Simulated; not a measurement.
# Tl6In2, a composed functional: a self-consistent calculation at fixed positions

Program: an electronic-structure code (development build), plane waves with its own PAW datasets. The cell is a known structure type with other elements put in, at an estimated volume, with no exact symmetry. It was generated, and needn't be a real material.

## Input

Lengths are in Å, energies in eV and positions fractional. Keys for the starting density, mixing and convergence are left out.

```yaml
crystal:
  lattice:
    - [6.74004763, -0.10420794, 0.05653425]
    - [-0.08346743, 5.18114039, -0.06931872]
    - [0.0491104, -0.07517877, 5.6279396]
  atoms:
    - { symbol: Tl, position: [0.00201, 0.237661, 0.684094] }
    - { symbol: Tl, position: [0.501836, 0.271801, 0.669665] }
    - { symbol: Tl, position: [0.500574, 0.755452, 0.344423] }
    - { symbol: Tl, position: [0.990848, 0.767607, 0.344155] }
    - { symbol: Tl, position: [0.243715, 0.731842, 0.818583] }
    - { symbol: Tl, position: [0.754404, 0.282156, 0.156238] }
    - { symbol: In, position: [0.241368, 0.241528, 0.171558] }
    - { symbol: In, position: [0.761973, 0.754206, 0.846713] }
kpoints:
  mp_grid: { grid: [3, 4, 3], shift: [0.0, 0.5, 0.5] }
magnetization:
  spin_polarized: false
scf:
  occupations: { method: fermi_dirac, width: 0.0124 }
  lower_state_search: "off"
hamiltonian:
  pseudopotentials: { kind: paw }
  xc: { exchange: { slater: 0.88, pbe: 0.12 }, correlation: pbe }
basis:
  ecutwfc: 420
```

## Result

- Free energy: -77438.9563 eV per cell, -9679.8695 eV per atom (its zero depends on the PAW datasets)
- Energy extrapolated to zero smearing: -77438.9551 eV per cell
- Valence electrons: 104
- k-points at the start of the run: 18
- Spin: not polarised

Electrons near each atom are the smooth valence density's integral over a sphere (radii in Å: Tl 1.40, In 1.40). The spheres may overlap, only waves up to 11 Å⁻¹ are summed, and the values aren't ionic charges.

| Atom | Electrons |
|---|---|
| Tl 1 | 11.34 |
| Tl 2 | 11.31 |
| Tl 3 | 11.30 |
| Tl 4 | 11.32 |
| Tl 5 | 11.32 |
| Tl 6 | 11.33 |
| In 7 | 11.39 |
| In 8 | 11.43 |

Long-wave Fourier components of the smooth valence density, as its integral over the cell times exp(-iG·r), in electrons:

| h k l | d, Å | Re | Im |
|---|---|---|---|
| 1 0 0 | 6.737 | 2.21 | 0.67 |
| 0 0 1 | 5.626 | 0.41 | 1.56 |
| 0 1 0 | 5.178 | -1.50 | 0.21 |
| 1 0 1 | 4.354 | 1.99 | 2.55 |
| 1 0 -1 | 4.284 | 1.50 | 1.26 |
| 1 -1 0 | 4.169 | 4.12 | -1.20 |
| 1 1 0 | 4.045 | 0.98 | -0.81 |
| 0 1 -1 | 3.861 | -0.78 | -1.09 |
| 0 1 1 | 3.761 | -2.02 | -3.29 |
| 1 -1 1 | 3.401 | -1.71 | -0.76 |
| 2 0 0 | 3.368 | -0.94 | 0.62 |
| 1 1 -1 | 3.301 | 1.54 | -3.45 |
| 1 -1 -1 | 3.300 | 1.40 | 0.37 |
| 1 1 1 | 3.268 | -5.54 | 1.48 |

This state isn't known to be the ground state.
